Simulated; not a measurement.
# TmSi2Ru2, PBE +U: a self-consistent calculation at fixed positions

Program: an electronic-structure code (development build), plane waves with its own PAW datasets. The cell is strained, with displaced atoms. It was generated, and needn't be a real material.

## Input

Lengths are in Å, energies in eV and positions fractional. Keys for the starting density, mixing and convergence are left out.

```yaml
crystal:
  lattice:
    - [-0.121117, 4.029148, 0.077086]
    - [4.020662, -0.121117, 0.061421]
    - [1.879576, 1.865916, -4.512598]
  atoms:
    - { symbol: Tm, position: [0.003915, 0.986065, 0.000989], spin: 2.0 }
    - { symbol: Si, position: [0.405616, 0.366986, 0.233712], spin: 0.0 }
    - { symbol: Si, position: [0.625898, 0.605972, 0.750405], spin: 0.0 }
    - { symbol: Ru, position: [0.763583, 0.240116, 0.507661], spin: 2.0 }
    - { symbol: Ru, position: [0.268356, 0.749515, 0.489678], spin: 2.0 }
kpoints:
  mp_grid: { grid: [5, 5, 4], shift: [0.5, 0.5, 0.0] }
magnetization:
  spin_polarized: true
scf:
  occupations: { method: gaussian, width: 0.0222 }
hamiltonian:
  pseudopotentials: { kind: paw }
  xc: pbe
  hubbard:
    projectors: atomic
    sites:
      - { species: Ru, l: d, u: 2.4, j: 0.62 }
      - { species: Tm, l: f, u: 5.46, j: 0.9 }
basis:
  ecutwfc: 420
```

## Result

- Free energy: -25941.0115 eV per cell, -5188.2023 eV per atom (its zero depends on the PAW datasets)
- Energy extrapolated to zero smearing: -25941.0112 eV per cell
- Valence electrons: 63
- k-points at the start of the run: 51
- Spin: collinear
- Total spin moment of the cell: about 1.9 μB

Electrons near each atom are the smooth valence density's integral over a sphere (radii in Å: Tm 1.40, Si 1.40, Ru 1.40). The spheres may overlap, only waves up to 11 Å⁻¹ are summed, and the values aren't ionic charges. The spin moments are the program's own, from other spheres that don't overlap.

| Atom | Electrons | Spin moment, μB |
|---|---|---|
| Tm 1 | 20.81 | 1.95 |
| Si 2 | 4.29 | 0.00 |
| Si 3 | 4.42 | 0.00 |
| Ru 4 | 15.76 | -0.01 |
| Ru 5 | 15.75 | -0.01 |

Long-wave Fourier components of the smooth valence density, as the integral over the cell of the density times exp(-iG·r), in electrons:

| h k l | d, Å | Re | Im |
|---|---|---|---|
| 0 0 1 | 4.578 | -6.43 | -0.32 |
| 1 0 0 | 3.737 | 14.3 | -0.11 |
| 0 1 0 | 3.720 | 15.5 | 1.33 |
| 0 1 1 | 3.633 | 15.4 | 1.10 |
| 1 0 1 | 3.629 | 14.0 | -0.33 |
| 1 -1 0 | 2.932 | -1.58 | 0.42 |
| 1 1 1 | 2.758 | -1.43 | 1.99 |
| 1 0 -1 | 2.479 | 15.5 | -0.47 |
| 1 -1 -1 | 2.475 | 29.4 | -3.70 |
| 0 1 -1 | 2.468 | 12.9 | 1.28 |
| 1 -1 1 | 2.463 | 29.1 | -3.54 |
| 1 1 0 | 2.416 | 28.8 | -0.21 |
| 0 1 2 | 2.392 | 12.6 | 1.05 |
| 1 0 2 | 2.386 | 15.4 | -0.61 |

This state isn't known to be the ground state. An open f shell has many self-consistent states, and a run often ends in a higher one.
